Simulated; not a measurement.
# CoN2Be2, PBE0: a self-consistent calculation at fixed positions

Program: an electronic-structure code (development build), plane waves with its own PAW datasets. The cell is a known structure type with other elements put in, then strained and with its atoms displaced. It was generated, and needn't be a real material.

## Input

Lengths are in Å, energies in eV and positions fractional. Keys for the starting density, mixing and convergence are left out.

```yaml
crystal:
  lattice:
    - [1.499075, 2.480933, 0.051838]
    - [-1.393269, 2.419846, -0.008857]
    - [0.104496, 0.042723, 5.00346]
  atoms:
    - { symbol: Co, position: [0.018244, 0.989908, 0.002609], spin: 3.0 }
    - { symbol: "N", position: [0.342784, 0.338222, 0.276017], spin: 0.0 }
    - { symbol: "N", position: [0.669158, 0.659606, 0.724078], spin: 0.0 }
    - { symbol: Be, position: [0.321641, 0.347236, 0.619552], spin: 0.0 }
    - { symbol: Be, position: [0.650744, 0.679621, 0.392427], spin: 0.0 }
kpoints:
  mp_grid: { grid: [7, 7, 4], shift: [0, 0, 0] }
magnetization:
  spin_polarized: true
scf:
  occupations: { method: fermi_dirac }
hamiltonian:
  pseudopotentials: { kind: paw }
  xc: pbe0
basis:
  ecutwfc: 420
```

## Result

- Free energy: -6081.1689 eV per cell, -1216.2338 eV per atom (its zero depends on the PAW datasets)
- Energy extrapolated to zero smearing: -6081.1689 eV per cell
- Valence electrons: 31
- k-points at the start of the run: 99
- Spin: collinear
- Total spin moment of the cell: about 3.0 μB

Electrons near each atom are the smooth valence density's integral over a sphere (radii in Å: Co 1.39, N 1.02, Be 1.31). The spheres may overlap, only waves up to 11 Å⁻¹ are summed, and the values aren't ionic charges. The spin moments are the program's own, from other spheres that don't overlap.

| Atom | Electrons | Spin moment, μB |
|---|---|---|
| Co 1 | 16.74 | 2.56 |
| N 2 | 5.23 | 0.13 |
| N 3 | 5.26 | 0.12 |
| Be 4 | 4.12 | 0.01 |
| Be 5 | 4.16 | 0.01 |

Long-wave Fourier components of the smooth valence density, as its integral over the cell times exp(-iG·r), in electrons:

| h k l | d, Å | Re | Im |
|---|---|---|---|
| 0 0 1 | 5.000 | 11.5 | -0.18 |
| 1 0 0 | 2.535 | 7.80 | -1.21 |
| 0 0 2 | 2.500 | 5.76 | -0.38 |
| 1 1 0 | 2.449 | 8.22 | -0.50 |
| 0 1 0 | 2.443 | 7.69 | 0.71 |
| 1 0 1 | 2.303 | 7.11 | -1.23 |
| 1 0 -1 | 2.221 | 15.1 | -1.22 |
| 0 1 -1 | 2.219 | 15.0 | 0.88 |
| 1 1 1 | 2.213 | 15.1 | -0.85 |
| 1 1 -1 | 2.185 | 6.67 | -0.21 |
| 0 1 1 | 2.172 | 6.95 | 0.41 |
| 1 0 2 | 1.821 | 11.5 | -1.43 |
| 0 1 -2 | 1.771 | 9.28 | 0.81 |
| 1 1 2 | 1.763 | 8.90 | -0.71 |

This state isn't known to be the ground state. A hybrid can settle in a wrong state on a partly filled d or f shell, so these values are doubtful.
